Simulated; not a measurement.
# Dy2Cl4, r2SCAN: a self-consistent calculation at fixed positions

Program: an electronic-structure code (development build), plane waves with its own PAW datasets. The cell is a known structure type with other elements put in, at an estimated volume. It was generated, and needn't be a real material.

## Input

Lengths are in Å, energies in eV and positions fractional. Keys for the starting density, mixing and convergence are left out.

```yaml
crystal:
  lattice:
    - [3.34231999, 3.34231999, 0.0]
    - [-3.34231999, 3.34231999, 0.0]
    - [0.0, 0.0, 6.68463998]
  atoms:
    - { symbol: Dy, position: [0.0, 0.0, 0.0], spin: 4.0 }
    - { symbol: Dy, position: [0.5, 0.5, 0.5], spin: -4.0 }
    - { symbol: Cl, position: [0.5, 0.0, 0.25] }
    - { symbol: Cl, position: [0.0, 0.5, 0.75] }
    - { symbol: Cl, position: [0.5, 0.0, 0.75] }
    - { symbol: Cl, position: [0.0, 0.5, 0.25] }
kpoints:
  mp_grid: { grid: [4, 4, 3], shift: [0.0, 0.0, 0.5] }
magnetization:
  spin_polarized: true
scf:
  occupations: { method: fermi_dirac, width: 0.0882 }
hamiltonian:
  pseudopotentials: { kind: paw }
  xc: r2scan
basis:
  ecutwfc: 500
```

## Result

- Free energy: -25585.5233 eV per cell, -4264.2539 eV per atom (its zero depends on the PAW datasets)
- Energy extrapolated to zero smearing: -25585.4787 eV per cell
- Valence electrons: 68
- k-points at the start of the run: 26 (the crystal's symmetry wasn't imposed)
- Spin: collinear
- Total spin moment of the cell: about 0.0 μB

Electrons near each atom are the smooth valence density's integral over a sphere (radii in Å: Dy 1.40, Cl 1.28). The spheres may overlap, only waves up to 11 Å⁻¹ are summed, and the values aren't ionic charges. The spin moments are the program's own, from other spheres that don't overlap.

| Atom | Electrons | Spin moment, μB |
|---|---|---|
| Dy 1 | 17.85 | 4.12 |
| Dy 2 | 17.85 | -4.12 |
| Cl 3 | 6.31 | 0.00 |
| Cl 4 | 6.31 | 0.00 |
| Cl 5 | 6.31 | 0.00 |
| Cl 6 | 6.31 | 0.00 |

Long-wave Fourier components of the smooth valence density, as the integral over the cell of the density times exp(-iG·r), in electrons:

| h k l | d, Å | Re | Im |
|---|---|---|---|
| 0 1 1 | 3.859 | 29.5 | 0.00 |
| 0 1 -1 | 3.859 | 29.5 | 0.00 |
| 1 0 1 | 3.859 | 29.5 | 0.00 |
| 1 0 -1 | 3.859 | 29.5 | 0.00 |
| 0 0 2 | 3.342 | 11.0 | 0.00 |
| 1 1 0 | 3.342 | 11.0 | 0.00 |
| 1 -1 0 | 3.342 | 11.0 | 0.00 |
| 0 2 0 | 2.363 | 30.3 | 0.00 |
| 1 1 2 | 2.363 | 30.3 | 0.00 |
| 1 1 -2 | 2.363 | 30.3 | 0.00 |
| 1 -1 2 | 2.363 | 30.3 | 0.00 |
| 1 -1 -2 | 2.363 | 30.3 | 0.00 |
| 2 0 0 | 2.363 | 30.3 | 0.00 |
| 0 1 3 | 2.015 | 17.8 | 0.00 |

This state isn't known to be the ground state. An open f shell has many self-consistent states, and a run often ends in a higher one.
